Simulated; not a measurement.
# Pd3As3La3, a composed functional +U: a self-consistent calculation at fixed positions

Program: an electronic-structure code (development build), plane waves with its own PAW datasets. The cell is a known structure type with other elements put in, at an estimated volume. It was generated, and needn't be a real material.

## Input

Lengths are in Å, energies in eV and positions fractional. Keys for the starting density, mixing and convergence are left out.

```yaml
crystal:
  lattice:
    - [7.67352632, 0.0, 0.0]
    - [-3.83676316, 6.64546896, 0.0]
    - [0.0, 0.0, 3.87884957]
  atoms:
    - { symbol: Pd, position: [0.0, 0.0, 0.5] }
    - { symbol: As, position: [0.245, 0.0, 0.0] }
    - { symbol: As, position: [0.755, 0.755, 0.0] }
    - { symbol: As, position: [0.0, 0.245, 0.0] }
    - { symbol: Pd, position: [0.3333, 0.6667, 0.0] }
    - { symbol: Pd, position: [0.6667, 0.3333, 0.0] }
    - { symbol: La, position: [0.585, 0.0, 0.5] }
    - { symbol: La, position: [0.415, 0.415, 0.5] }
    - { symbol: La, position: [0.0, 0.585, 0.5] }
kpoints:
  mp_grid: { grid: [3, 3, 5], shift: [0.0, 0.0, 0.5] }
magnetization:
  spin_polarized: false
scf:
  occupations: { method: fermi_dirac, width: 0.0864 }
  lower_state_search: "off"
hamiltonian:
  pseudopotentials: { kind: paw }
  xc: { exchange: { pbe: 0.18, rpw86: 0.82 }, correlation: vwn5 }
  hubbard: { projectors: atomic, sites: [{ species: Pd, l: d, u_eff: 0.54 }] }
basis:
  ecutwfc: 420
```

## Result

- Free energy: -55039.3587 eV per cell, -6115.4843 eV per atom (its zero depends on the PAW datasets)
- Energy extrapolated to zero smearing: -55039.2712 eV per cell
- Valence electrons: 132
- k-points at the start of the run: 12
- Spin: not polarised

Electrons near each atom are the smooth valence density's integral over a sphere (radii in Å: Pd 1.40, As 1.40, La 1.40). The spheres may overlap, only waves up to 11 Å⁻¹ are summed, and the values aren't ionic charges.

| Atom | Electrons |
|---|---|
| Pd 1 | 17.41 |
| As 2 | 14.08 |
| As 3 | 14.08 |
| As 4 | 14.08 |
| Pd 5 | 17.44 |
| Pd 6 | 17.44 |
| La 7 | 8.29 |
| La 8 | 8.29 |
| La 9 | 8.29 |

Eigenvalues of the Hubbard occupation matrices (for one spin):

- Pd 1 4d: 0.94 0.94 0.97 0.97 0.98
- Pd 5 4d: 0.96 0.97 0.97 0.97 0.97
- Pd 6 4d: 0.96 0.97 0.97 0.97 0.97

Long-wave Fourier components of the smooth valence density, as the integral over the cell of the density times exp(-iG·r), in electrons:

| h k l | d, Å | Re | Im |
|---|---|---|---|
| 0 1 0 | 6.646 | 8.30 | 0.00 |
| 1 0 0 | 6.646 | 8.30 | 0.00 |
| 1 -1 0 | 6.646 | 8.28 | 0.00 |
| 0 0 1 | 3.879 | 31.5 | 0.00 |
| 1 1 0 | 3.837 | 23.3 | -11.8 |
| 1 -2 0 | 3.837 | 23.3 | -11.8 |
| 2 -1 0 | 3.837 | 23.3 | 11.8 |
| 0 1 1 | 3.350 | -10.5 | 0.00 |
| 0 1 -1 | 3.350 | -10.5 | 0.00 |
| 1 0 1 | 3.350 | -10.5 | 0.00 |
| 1 0 -1 | 3.350 | -10.5 | 0.00 |
| 1 -1 1 | 3.350 | -10.5 | 0.00 |
| 1 -1 -1 | 3.350 | -10.5 | 0.00 |
| 0 2 0 | 3.323 | -1.57 | 0.00 |

This state isn't known to be the ground state.
